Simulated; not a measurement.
# Si, LDA: a self-consistent calculation at fixed positions

Program: an electronic-structure code (development build), plane waves with its own PAW datasets. The system is an isolated atom, molecule or cluster in a periodic box.

## Input

Lengths are in Å, energies in eV and positions fractional. Keys for the starting density, mixing and convergence are left out.

```yaml
crystal:
  lattice:
    - [9.457751, 0.0, 0.0]
    - [0.0, 9.837828, 0.0]
    - [0.0, 0.0, 11.099782]
  atoms:
    - { symbol: Si, position: [0.573155, 0.595917, 0.225377] }
kpoints:
  mp_grid: { grid: [1, 1, 1], shift: [0.0, 0.0, 0.0] }
magnetization:
  spin_polarized: false
scf:
  occupations: { method: fermi_dirac }
  lower_state_search: "off"
hamiltonian:
  pseudopotentials: { kind: paw }
  xc: lda
basis:
  ecutwfc: 420
```

## Result

- Free energy: -603.0749 eV per cell, -603.0749 eV per atom (its zero depends on the PAW datasets)
- Energy extrapolated to zero smearing: -602.8839 eV per cell
- Valence electrons: 4
- k-points at the start of the run: 1
- Spin: not polarised

Electrons near each atom are the smooth valence density's integral over a sphere (radii in Å: Si 1.40). The spheres may overlap, only waves up to 11 Å⁻¹ are summed, and the values aren't ionic charges.

| Atom | Electrons |
|---|---|
| Si 1 | 2.54 |

Long-wave Fourier components of the smooth valence density, as its integral over the cell times exp(-iG·r), in electrons:

| h k l | d, Å | Re | Im |
|---|---|---|---|
| 0 0 1 | 11.100 | 0.55 | -3.54 |
| 0 1 0 | 9.838 | -2.87 | 1.97 |
| 1 0 0 | 9.458 | -3.08 | 1.53 |
| 0 1 1 | 7.362 | 1.35 | 2.82 |
| 0 1 -1 | 7.362 | -2.15 | -2.27 |
| 1 0 1 | 7.199 | 0.93 | 2.95 |
| 1 0 -1 | 7.199 | -1.78 | -2.53 |
| 1 1 0 | 6.818 | 1.46 | -2.62 |
| 1 -1 0 | 6.818 | 2.98 | 0.43 |
| 1 1 1 | 5.810 | -2.13 | -1.67 |
| 1 1 -1 | 5.810 | 2.54 | 0.94 |
| 1 -1 1 | 5.810 | 0.79 | -2.59 |
| 1 -1 -1 | 5.810 | 0.03 | 2.71 |
| 0 0 2 | 5.550 | -2.48 | -0.79 |

This state isn't known to be the ground state.
